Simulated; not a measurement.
# Mn2Co3S2, a composed functional: a self-consistent calculation at fixed positions

Program: an electronic-structure code (development build), plane waves with its own PAW datasets. The cell is disordered. It was generated, and needn't be a real material.

## Input

Lengths are in Å, energies in eV and positions fractional. Keys for the starting density, mixing and convergence are left out.

```yaml
crystal:
  lattice:
    - [4.572482, 0.242599, -0.172835]
    - [0.352107, 4.707266, -0.902068]
    - [0.739246, 0.630117, 4.16967]
  atoms:
    - { symbol: Mn, position: [0.817292, 0.524407, 0.743029] }
    - { symbol: Co, position: [0.508288, 0.222941, 0.482978] }
    - { symbol: Co, position: [0.302502, 0.421691, 0.034189] }
    - { symbol: Co, position: [0.594215, 0.722854, 0.283049] }
    - { symbol: S, position: [0.829186, 0.03053, 0.845162] }
    - { symbol: S, position: [0.401318, 0.889527, 0.838601] }
    - { symbol: Mn, position: [0.060917, 0.932187, 0.31522] }
kpoints:
  mp_grid: { grid: [4, 4, 4], shift: [0.5, 0.0, 0.5] }
magnetization:
  spin_polarized: false
scf:
  occupations: { method: fermi_dirac }
  lower_state_search: "off"
hamiltonian:
  pseudopotentials: { kind: paw }
  xc: { exchange: r2scan, correlation: pbesol }
basis:
  ecutwfc: 500
```

## Result

- Free energy: -25032.7134 eV per cell, -3576.1019 eV per atom (its zero depends on the PAW datasets)
- Energy extrapolated to zero smearing: -25032.4984 eV per cell
- Valence electrons: 93
- k-points at the start of the run: 32
- Spin: not polarised

Electrons near each atom are the smooth valence density's integral over a sphere (radii in Å: Mn 1.40, Co 1.39, S 1.32). The spheres may overlap, only waves up to 11 Å⁻¹ are summed, and the values aren't ionic charges.

| Atom | Electrons |
|---|---|
| Mn 1 | 14.59 |
| Co 2 | 16.83 |
| Co 3 | 16.59 |
| Co 4 | 16.96 |
| S 5 | 5.71 |
| S 6 | 5.80 |
| Mn 7 | 14.62 |

Long-wave Fourier components of the smooth valence density, as its integral over the cell times exp(-iG·r), in electrons:

| h k l | d, Å | Re | Im |
|---|---|---|---|
| 0 1 0 | 4.759 | -6.84 | 2.07 |
| 1 0 0 | 4.492 | -16.2 | 3.03 |
| 0 0 1 | 4.233 | -4.48 | -11.4 |
| 1 1 0 | 3.516 | -2.87 | 4.82 |
| 1 0 1 | 3.337 | -3.40 | -5.38 |
| 0 1 -1 | 3.237 | -25.1 | 14.1 |
| 0 1 1 | 3.093 | -2.45 | -8.22 |
| 1 -1 0 | 3.063 | 18.0 | -9.64 |
| 1 0 -1 | 2.875 | 15.1 | -18.9 |
| 1 1 1 | 2.821 | -0.50 | -6.41 |
| 1 -1 1 | 2.651 | 16.0 | 2.54 |
| 1 1 -1 | 2.602 | -4.49 | 9.85 |
| 0 2 0 | 2.379 | 1.29 | 6.67 |
| 1 -1 -1 | 2.341 | -3.72 | 37.2 |

This state isn't known to be the ground state.
